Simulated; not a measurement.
# Pd5ZnSe, a composed functional: a self-consistent calculation at fixed positions

Program: an electronic-structure code (development build), plane waves with its own PAW datasets. The cell is strained, with displaced atoms. It was generated, and needn't be a real material.

## Input

Lengths are in Å, energies in eV and positions fractional. Keys for the starting density, mixing and convergence are left out.

```yaml
crystal:
  lattice:
    - [3.875623, 0.003639, 0.008668]
    - [0.003639, 3.866159, -0.001094]
    - [0.015224, -0.001921, 6.79564]
  atoms:
    - { symbol: Pd, position: [0.485865, 0.997963, 0.731599] }
    - { symbol: Pd, position: [0.997661, 0.479753, 0.723096] }
    - { symbol: Pd, position: [0.505836, 0.973156, 0.279934] }
    - { symbol: Pd, position: [0.993666, 0.503304, 0.274772] }
    - { symbol: Pd, position: [0.020526, 0.007247, 0.997971] }
    - { symbol: Zn, position: [0.476835, 0.481056, 0.998181] }
    - { symbol: Se, position: [0.018713, 0.01456, 0.49614] }
kpoints:
  mp_grid: { grid: [5, 5, 3], shift: [0.5, 0.0, 0.5] }
magnetization:
  spin_polarized: false
scf:
  occupations: { method: fermi_dirac }
  lower_state_search: "off"
hamiltonian:
  pseudopotentials: { kind: paw }
  xc: { exchange: rpbe, correlation: lyp }
basis:
  ecutwfc: 420
```

## Result

- Free energy: -43687.6634 eV per cell, -6241.0948 eV per atom (its zero depends on the PAW datasets)
- Energy extrapolated to zero smearing: -43687.6334 eV per cell
- Valence electrons: 118
- k-points at the start of the run: 38
- Spin: not polarised

Electrons near each atom are the smooth valence density's integral over a sphere (radii in Å: Pd 1.40, Zn 1.40, Se 1.40). The spheres may overlap, only waves up to 11 Å⁻¹ are summed, and the values aren't ionic charges.

| Atom | Electrons |
|---|---|
| Pd 1 | 17.61 |
| Pd 2 | 17.59 |
| Pd 3 | 17.59 |
| Pd 4 | 17.59 |
| Pd 5 | 17.53 |
| Zn 6 | 11.52 |
| Se 7 | 15.70 |

Long-wave Fourier components of the smooth valence density, as its integral over the cell times exp(-iG·r), in electrons:

| h k l | d, Å | Re | Im |
|---|---|---|---|
| 0 0 1 | 6.796 | 2.63 | 0.13 |
| 1 0 0 | 3.876 | 16.5 | -4.59 |
| 0 1 0 | 3.866 | 16.5 | -1.88 |
| 0 0 2 | 3.398 | -15.1 | 2.54 |
| 1 0 1 | 3.373 | -6.14 | -1.99 |
| 0 1 -1 | 3.361 | -11.2 | -1.00 |
| 1 0 -1 | 3.360 | -9.92 | -1.31 |
| 0 1 1 | 3.360 | -3.67 | -0.55 |
| 1 1 0 | 2.740 | -14.6 | -6.17 |
| 1 -1 0 | 2.735 | -13.9 | 0.99 |
| 1 0 2 | 2.561 | 11.8 | -4.66 |
| 0 1 -2 | 2.553 | 13.1 | -5.05 |
| 0 1 2 | 2.551 | 11.1 | -0.80 |
| 1 0 -2 | 2.549 | 12.4 | -2.40 |

This state isn't known to be the ground state.
